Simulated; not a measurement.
# Ga2Pr2Au6, PBE: a self-consistent calculation at fixed positions

Program: an electronic-structure code (development build), plane waves with its own PAW datasets. The cell is a slab in vacuum. It was generated, and needn't be a real material.

## Input

Lengths are in Å, energies in eV and positions fractional. Keys for the starting density, mixing and convergence are left out.

```yaml
crystal:
  lattice:
    - [4.741084, 0.0, 0.0]
    - [-0.122634, 4.754544, 0.0]
    - [0.0, 0.0, 16.762803]
  atoms:
    - { symbol: Ga, position: [0.517238, 0.534468, 0.198567] }
    - { symbol: Ga, position: [0.453482, 0.457729, 0.478096] }
    - { symbol: Pr, position: [0.976018, 0.015315, 0.062314] }
    - { symbol: Pr, position: [0.012923, 0.998205, 0.350186] }
    - { symbol: Au, position: [0.034441, 0.505165, 0.203044] }
    - { symbol: Au, position: [0.978561, 0.462352, 0.494886] }
    - { symbol: Au, position: [0.523952, 0.968341, 0.203882] }
    - { symbol: Au, position: [0.481449, 0.996222, 0.463869] }
    - { symbol: Au, position: [0.493524, 0.518192, 0.068771] }
    - { symbol: Au, position: [0.496344, 0.485987, 0.346309] }
kpoints:
  mp_grid: { grid: [4, 4, 1], shift: [0.5, 0.5, 0.0] }
magnetization:
  spin_polarized: false
scf:
  occupations: { method: fermi_dirac }
  lower_state_search: "off"
hamiltonian:
  pseudopotentials: { kind: paw }
  xc: pbe
basis:
  ecutwfc: 420
```

## Result

- Free energy: -100328.1715 eV per cell, -10032.8171 eV per atom (its zero depends on the PAW datasets)
- Energy extrapolated to zero smearing: -100327.5544 eV per cell
- Valence electrons: 166
- k-points at the start of the run: 8
- Spin: not polarised

Electrons near each atom are the smooth valence density's integral over a sphere (radii in Å: Ga 1.40, Pr 1.40, Au 1.40). The spheres may overlap, only waves up to 11 Å⁻¹ are summed, and the values aren't ionic charges.

| Atom | Electrons |
|---|---|
| Ga 1 | 13.65 |
| Ga 2 | 13.10 |
| Pr 3 | 10.29 |
| Pr 4 | 10.31 |
| Au 5 | 17.98 |
| Au 6 | 17.93 |
| Au 7 | 18.13 |
| Au 8 | 18.03 |
| Au 9 | 17.97 |
| Au 10 | 18.05 |

Long-wave Fourier components of the smooth valence density, as its integral over the cell times exp(-iG·r), in electrons:

| h k l | d, Å | Re | Im |
|---|---|---|---|
| 0 0 1 | 16.763 | -24.2 | -92.6 |
| 0 0 2 | 8.381 | 15.9 | -8.97 |
| 0 0 3 | 5.588 | -40.9 | -21.0 |
| 0 1 0 | 4.755 | -34.6 | -0.56 |
| 1 0 0 | 4.739 | -35.3 | -3.11 |
| 0 1 1 | 4.574 | 8.87 | 26.8 |
| 0 1 -1 | 4.574 | -0.19 | -8.04 |
| 1 0 1 | 4.561 | 2.79 | 27.6 |
| 1 0 -1 | 4.561 | 5.19 | -19.4 |
| 0 0 4 | 4.191 | 26.9 | 19.1 |
| 0 1 2 | 4.136 | 2.14 | -0.94 |
| 0 1 -2 | 4.136 | -9.62 | -17.9 |
| 1 0 2 | 4.126 | 1.92 | -4.46 |
| 1 0 -2 | 4.126 | -3.95 | 0.72 |

This state isn't known to be the ground state.
